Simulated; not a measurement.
# Rh4Ti2, a composed functional: a self-consistent calculation at fixed positions

Program: an electronic-structure code (development build), plane waves with its own PAW datasets. The cell is a known structure type with other elements put in, then strained and with its atoms displaced. It was generated, and needn't be a real material.

## Input

Lengths are in Å, energies in eV and positions fractional. Keys for the starting density, mixing and convergence are left out.

```yaml
crystal:
  lattice:
    - [-0.011194, 3.632074, 3.63408]
    - [3.393364, 0.090181, 3.532705]
    - [3.40292, 3.540255, 0.080625]
  atoms:
    - { symbol: Rh, position: [0.616731, 0.607529, 0.668111] }
    - { symbol: Rh, position: [0.12393, 0.589186, 0.66594] }
    - { symbol: Rh, position: [0.641833, 0.600242, 0.154564] }
    - { symbol: Rh, position: [0.596915, 0.120932, 0.640398] }
    - { symbol: Ti, position: [0.024679, 0.962208, 0.042927] }
    - { symbol: Ti, position: [0.253706, 0.205587, 0.274383] }
kpoints:
  mp_grid: { grid: [5, 5, 5], shift: [0.5, 0.0, 0.0] }
magnetization:
  spin_polarized: false
scf:
  occupations: { method: fermi_dirac, width: 0.057 }
  lower_state_search: "off"
hamiltonian:
  pseudopotentials: { kind: paw }
  xc: { exchange: { rpbe: 0.2, slater: 0.8 }, correlation: lda }
basis:
  ecutwfc: 420
```

## Result

- Free energy: -30192.7626 eV per cell, -5032.1271 eV per atom (its zero depends on the PAW datasets)
- Energy extrapolated to zero smearing: -30192.7202 eV per cell
- Valence electrons: 92
- k-points at the start of the run: 63
- Spin: not polarised

Electrons near each atom are the smooth valence density's integral over a sphere (radii in Å: Rh 1.40, Ti 1.40). The spheres may overlap, only waves up to 11 Å⁻¹ are summed, and the values aren't ionic charges.

| Atom | Electrons |
|---|---|
| Rh 1 | 16.81 |
| Rh 2 | 16.86 |
| Rh 3 | 16.91 |
| Rh 4 | 16.95 |
| Ti 5 | 10.90 |
| Ti 6 | 10.89 |

Long-wave Fourier components of the smooth valence density, as its integral over the cell times exp(-iG·r), in electrons:

| h k l | d, Å | Re | Im |
|---|---|---|---|
| 1 0 0 | 4.110 | -10.8 | 6.93 |
| 1 1 1 | 4.092 | -10.1 | -11.7 |
| 0 0 1 | 3.974 | -6.64 | 10.7 |
| 0 1 0 | 3.959 | -11.1 | 7.27 |
| 1 1 0 | 3.539 | -2.41 | -1.81 |
| 1 0 1 | 3.538 | 4.21 | -2.52 |
| 0 1 1 | 3.404 | -1.02 | -1.16 |
| 2 1 1 | 2.569 | 11.6 | -0.58 |
| 1 0 -1 | 2.461 | 11.5 | 3.63 |
| 1 -1 0 | 2.453 | 11.3 | -6.32 |
| 1 1 2 | 2.452 | 12.1 | 0.72 |
| 1 2 1 | 2.446 | 11.4 | 3.31 |
| 0 1 -1 | 2.440 | 9.58 | 8.73 |
| 2 1 0 | 2.160 | 14.6 | 15.5 |

This state isn't known to be the ground state.
